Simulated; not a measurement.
# Mn4O8H8, PBE +U: a self-consistent calculation at fixed positions

Program: an electronic-structure code (development build), plane waves with its own PAW datasets. The cell is a known structure type with other elements put in, at an estimated volume. It was generated, and needn't be a real material.

## Input

Lengths are in Å, energies in eV and positions fractional. Keys for the starting density, mixing and convergence are left out.

```yaml
crystal:
  lattice:
    - [2.84011066, 0.0, 0.0]
    - [2.84011066, -12.08725663, 0.0]
    - [0.0, 0.0, -3.6627159]
  atoms:
    - { symbol: Mn, position: [0.6828, 0.3172, 0.75], spin: 4.5 }
    - { symbol: Mn, position: [0.6828, 0.8172, 0.75], spin: 4.5 }
    - { symbol: Mn, position: [0.3172, 0.1828, 0.25], spin: -4.5 }
    - { symbol: Mn, position: [0.3172, 0.6828, 0.25], spin: -4.5 }
    - { symbol: O, position: [0.2902, 0.2098, 0.75] }
    - { symbol: O, position: [0.2902, 0.7098, 0.75] }
    - { symbol: O, position: [0.7098, 0.2902, 0.25] }
    - { symbol: O, position: [0.7098, 0.7902, 0.25] }
    - { symbol: O, position: [0.082, 0.418, 0.75] }
    - { symbol: O, position: [0.082, 0.918, 0.75] }
    - { symbol: O, position: [0.918, 0.082, 0.25] }
    - { symbol: O, position: [0.918, 0.582, 0.25] }
    - { symbol: H, position: [0.0186, 0.4814, 0.6076] }
    - { symbol: H, position: [0.0186, 0.9814, 0.6076] }
    - { symbol: H, position: [0.9814, 0.0186, 0.1076] }
    - { symbol: H, position: [0.9814, 0.5186, 0.1076] }
    - { symbol: H, position: [0.9814, 0.0186, 0.3924] }
    - { symbol: H, position: [0.9814, 0.5186, 0.3924] }
    - { symbol: H, position: [0.0186, 0.4814, 0.8924] }
    - { symbol: H, position: [0.0186, 0.9814, 0.8924] }
kpoints:
  mp_grid: { grid: [6, 2, 5], shift: [0.5, 0.0, 0.5] }
magnetization:
  spin_polarized: true
scf:
  occupations: { method: fermi_dirac }
hamiltonian:
  pseudopotentials: { kind: paw }
  xc: pbe
  hubbard:
    projectors: all-electron-ortho-atomic
    sites: [{ species: Mn, l: d, u_eff: 3.65 }]
basis:
  ecutwfc: 420
```

## Result

- Free energy: -20230.9742 eV per cell, -1011.5487 eV per atom (its zero depends on the PAW datasets)
- Energy extrapolated to zero smearing: -20230.9197 eV per cell
- Valence electrons: 116
- k-points at the start of the run: 18
- Spin: collinear
- Total spin moment of the cell: about 6.5 μB

Electrons near each atom are the smooth valence density's integral over a sphere (radii in Å: Mn 1.40, O 0.95, H 0.66). The spheres may overlap, only waves up to 11 Å⁻¹ are summed, and the values aren't ionic charges. The spin moments are the program's own, from other spheres that don't overlap.

| Atom | Electrons | Spin moment, μB |
|---|---|---|
| Mn 1 | 16.22 | 3.47 |
| Mn 2 | 16.22 | 3.47 |
| Mn 3 | 16.43 | -0.84 |
| Mn 4 | 16.43 | -0.84 |
| O 5 | 5.93 | 0.01 |
| O 6 | 5.93 | 0.01 |
| O 7 | 5.93 | 0.04 |
| O 8 | 5.93 | 0.04 |
| O 9 | 6.27 | 0.01 |
| O 10 | 6.27 | 0.01 |
| O 11 | 6.24 | 0.00 |
| O 12 | 6.24 | 0.00 |
| H 13 | 1.34 | 0.01 |
| H 14 | 1.34 | 0.01 |
| H 15 | 1.35 | 0.00 |
| H 16 | 1.35 | 0.00 |
| H 17 | 1.35 | 0.00 |
| H 18 | 1.35 | 0.00 |
| H 19 | 1.34 | 0.01 |
| H 20 | 1.34 | 0.01 |

Long-wave Fourier components of the smooth valence density, as its integral over the cell times exp(-iG·r), in electrons:

| h k l | d, Å | Re | Im |
|---|---|---|---|
| 0 2 0 | 6.044 | -37.8 | -0.21 |
| 0 0 1 | 3.663 | 0.00 | -0.24 |
| 0 2 1 | 3.132 | -39.0 | 0.14 |
| 0 2 -1 | 3.132 | 39.0 | -0.14 |
| 0 4 0 | 3.022 | 0.30 | 0.21 |
| 1 0 0 | 2.765 | -1.89 | -0.06 |
| 1 2 0 | 2.765 | -1.89 | 0.06 |
| 0 4 1 | 2.331 | 8.13 | 0.03 |
| 0 4 -1 | 2.331 | -8.13 | -0.03 |
| 1 4 0 | 2.321 | 47.0 | 0.05 |
| 1 -2 0 | 2.321 | 47.0 | -0.05 |
| 1 0 1 | 2.207 | -9.92 | 0.07 |
| 1 0 -1 | 2.207 | 9.92 | -0.07 |
| 1 2 1 | 2.207 | 9.92 | 0.07 |

This state isn't known to be the ground state.
